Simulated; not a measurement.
# Ga2Sr2, r2SCAN: a self-consistent calculation at fixed positions

Program: an electronic-structure code (development build), plane waves with its own PAW datasets. The cell is a known structure type with other elements put in, then strained and with its atoms displaced. It was generated, and needn't be a real material.

## Input

Lengths are in Å, energies in eV and positions fractional. Keys for the starting density, mixing and convergence are left out.

```yaml
crystal:
  lattice:
    - [-0.111224, 3.624195, 3.686686]
    - [3.661561, -0.102729, 3.678192]
    - [3.610626, 3.564765, -0.051794]
  atoms:
    - { symbol: Ga, position: [0.988794, 0.010747, 0.993257] }
    - { symbol: Ga, position: [0.268608, 0.23867, 0.265052] }
    - { symbol: Sr, position: [0.530325, 0.484145, 0.484836] }
    - { symbol: Sr, position: [0.743449, 0.729773, 0.758935] }
kpoints:
  mp_grid: { grid: [4, 4, 4], shift: [0.5, 0.0, 0.5] }
magnetization:
  spin_polarized: false
scf:
  occupations: { method: fermi_dirac, width: 0.0205 }
  lower_state_search: "off"
hamiltonian:
  pseudopotentials: { kind: paw }
  xc: r2scan
basis:
  ecutwfc: 500
```

## Result

- Free energy: -14690.4635 eV per cell, -3672.6159 eV per atom (its zero depends on the PAW datasets)
- Energy extrapolated to zero smearing: -14690.4615 eV per cell
- Valence electrons: 46
- k-points at the start of the run: 32
- Spin: not polarised

Electrons near each atom are the smooth valence density's integral over a sphere (radii in Å: Ga 1.40, Sr 1.40). The spheres may overlap, only waves up to 11 Å⁻¹ are summed, and the values aren't ionic charges.

| Atom | Electrons |
|---|---|
| Ga 1 | 11.89 |
| Ga 2 | 11.90 |
| Sr 3 | 8.18 |
| Sr 4 | 8.20 |

Long-wave Fourier components of the smooth valence density, as its integral over the cell times exp(-iG·r), in electrons:

| h k l | d, Å | Re | Im |
|---|---|---|---|
| 1 0 0 | 4.320 | 2.87 | -2.24 |
| 0 1 0 | 4.307 | 4.26 | -5.71 |
| 0 0 1 | 4.226 | 3.71 | -4.47 |
| 1 1 1 | 4.148 | 6.57 | 4.77 |
| 1 1 0 | 3.708 | 0.07 | -0.97 |
| 0 1 1 | 3.689 | -0.10 | 0.69 |
| 1 0 1 | 3.643 | 0.14 | 2.78 |
| 1 -1 0 | 2.651 | 24.2 | -1.86 |
| 1 0 -1 | 2.637 | 24.4 | -0.67 |
| 0 1 -1 | 2.615 | 24.1 | 1.17 |
| 1 2 1 | 2.593 | 23.9 | 0.51 |
| 2 1 1 | 2.583 | 23.6 | -1.27 |
| 1 1 2 | 2.536 | 23.4 | -0.63 |
| 1 -1 -1 | 2.258 | 5.29 | 6.32 |

This state isn't known to be the ground state.
